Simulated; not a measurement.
# Ni4Mn4, a composed functional: a self-consistent calculation at fixed positions

Program: an electronic-structure code (development build), plane waves with its own PAW datasets. The cell is a slab in vacuum. It was generated, and needn't be a real material.

## Input

Lengths are in Å, energies in eV and positions fractional. Keys for the starting density, mixing and convergence are left out.

```yaml
crystal:
  lattice:
    - [2.547357, 0.0, 0.0]
    - [0.112373, -3.448061, 0.0]
    - [0.0, 0.0, 26.69486111]
  atoms:
    - { symbol: Ni, position: [0.439826, 0.468581, 0.36787947] }
    - { symbol: Ni, position: [0.414571, 0.419625, 0.4721195] }
    - { symbol: Ni, position: [0.368987, 0.367372, 0.57765515] }
    - { symbol: Ni, position: [0.329826, 0.346037, 0.68158666] }
    - { symbol: Mn, position: [0.946976, 0.981726, 0.31841334] }
    - { symbol: Mn, position: [0.930665, 0.974864, 0.42235355] }
    - { symbol: Mn, position: [0.867463, 0.909175, 0.52167904] }
    - { symbol: Mn, position: [0.854803, 0.869353, 0.62680986] }
kpoints:
  mp_grid: { grid: [7, 5, 1], shift: [0.0, 0.5, 0.0] }
magnetization:
  spin_polarized: false
scf:
  occupations: { method: fermi_dirac }
  lower_state_search: "off"
hamiltonian:
  pseudopotentials: { kind: paw }
  xc: { exchange: { rpw86: 0.16, b88: 0.84 }, correlation: pbe }
efield:
  axis: 3
  dipole_correction: true
basis:
  ecutwfc: 420
```

## Result

- Free energy: -39032.2079 eV per cell, -4879.0260 eV per atom (its zero depends on the PAW datasets)
- Energy extrapolated to zero smearing: -39031.8630 eV per cell
- Valence electrons: 132
- k-points at the start of the run: 18
- Spin: not polarised

Electrons near each atom are the smooth valence density's integral over a sphere (radii in Å: Ni 1.38, Mn 1.40). The spheres may overlap, only waves up to 11 Å⁻¹ are summed, and the values aren't ionic charges.

| Atom | Electrons |
|---|---|
| Ni 1 | 17.81 |
| Ni 2 | 17.94 |
| Ni 3 | 17.82 |
| Ni 4 | 17.36 |
| Mn 5 | 14.34 |
| Mn 6 | 14.72 |
| Mn 7 | 14.69 |
| Mn 8 | 14.63 |

Long-wave Fourier components of the smooth valence density, as the integral over the cell of the density times exp(-iG·r), in electrons:

| h k l | d, Å | Re | Im |
|---|---|---|---|
| 0 0 1 | 26.695 | -97.7 | 0.49 |
| 0 0 2 | 13.347 | 25.9 | 0.29 |
| 0 0 3 | 8.898 | 23.1 | -1.61 |
| 0 0 4 | 6.674 | -21.7 | 1.55 |
| 0 0 5 | 5.339 | -5.33 | 0.08 |
| 0 0 6 | 4.449 | 17.7 | -0.53 |
| 0 0 7 | 3.814 | -5.06 | -3.06 |
| 0 1 0 | 3.448 | -5.34 | -15.1 |
| 0 1 1 | 3.420 | 12.5 | 1.53 |
| 0 1 -1 | 3.420 | -2.93 | 17.1 |
| 0 1 2 | 3.338 | -7.97 | 4.37 |
| 0 1 -2 | 3.338 | 2.41 | -1.99 |
| 0 0 8 | 3.337 | -10.7 | 9.60 |
| 0 1 3 | 3.215 | -5.03 | 3.34 |

This state isn't known to be the ground state. Spin polarisation was switched off, and a magnetic state may lie much lower.
